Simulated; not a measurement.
# Sb4Ce, r2SCAN: a self-consistent calculation at fixed positions

Program: an electronic-structure code (development build), plane waves with its own PAW datasets. The cell is a known structure type with other elements put in, then strained and with its atoms displaced. It was generated, and needn't be a real material.

## Input

Lengths are in Å, energies in eV and positions fractional. Keys for the starting density, mixing and convergence are left out.

```yaml
crystal:
  lattice:
    - [0.042693, 4.825432, -0.019341]
    - [4.765713, 0.042693, 0.017518]
    - [2.380994, 2.459688, -6.469876]
  atoms:
    - { symbol: Sb, position: [0.48729, 0.459377, 0.22607] }
    - { symbol: Sb, position: [0.705926, 0.648032, 0.715667] }
    - { symbol: Ce, position: [0.018896, 0.029155, 0.006668] }
    - { symbol: Sb, position: [0.732152, 0.205856, 0.534166] }
    - { symbol: Sb, position: [0.26758, 0.702357, 0.518983] }
kpoints:
  mp_grid: { grid: [4, 4, 3], shift: [0.5, 0.5, 0.0] }
magnetization:
  spin_polarized: false
scf:
  occupations: { method: fermi_dirac, width: 0.0216 }
  lower_state_search: standard
hamiltonian:
  pseudopotentials: { kind: paw }
  xc: r2scan
basis:
  ecutwfc: 500
```

## Result

- Free energy: -32583.3660 eV per cell, -6516.6732 eV per atom (its zero depends on the PAW datasets)
- Energy extrapolated to zero smearing: -32583.3573 eV per cell
- Valence electrons: 72
- k-points at the start of the run: 24
- Spin: not polarised

Electrons near each atom are the smooth valence density's integral over a sphere (radii in Å: Sb 1.40, Ce 1.40). The spheres may overlap, only waves up to 11 Å⁻¹ are summed, and the values aren't ionic charges.

| Atom | Electrons |
|---|---|
| Sb 1 | 13.21 |
| Sb 2 | 13.38 |
| Ce 3 | 9.19 |
| Sb 4 | 13.29 |
| Sb 5 | 13.30 |

Long-wave Fourier components of the smooth valence density, as its integral over the cell times exp(-iG·r), in electrons:

| h k l | d, Å | Re | Im |
|---|---|---|---|
| 0 0 1 | 6.469 | -17.3 | 3.77 |
| 1 0 1 | 4.533 | -4.07 | 4.51 |
| 1 0 0 | 4.509 | -9.96 | 9.29 |
| 0 1 0 | 4.482 | -11.1 | 4.83 |
| 0 1 1 | 4.461 | -3.61 | 0.53 |
| 1 1 1 | 3.421 | -0.86 | -17.1 |
| 1 -1 0 | 3.361 | 5.47 | 0.68 |
| 0 0 2 | 3.234 | 5.24 | -13.4 |
| 1 0 2 | 3.228 | 19.7 | -4.48 |
| 0 1 -1 | 3.209 | 13.7 | -6.41 |
| 1 0 -1 | 3.203 | 16.5 | -8.55 |
| 0 1 2 | 3.186 | 19.0 | -0.67 |
| 1 1 2 | 3.025 | 17.0 | 0.91 |
| 1 1 0 | 3.024 | 24.3 | -0.51 |

This state isn't known to be the ground state.
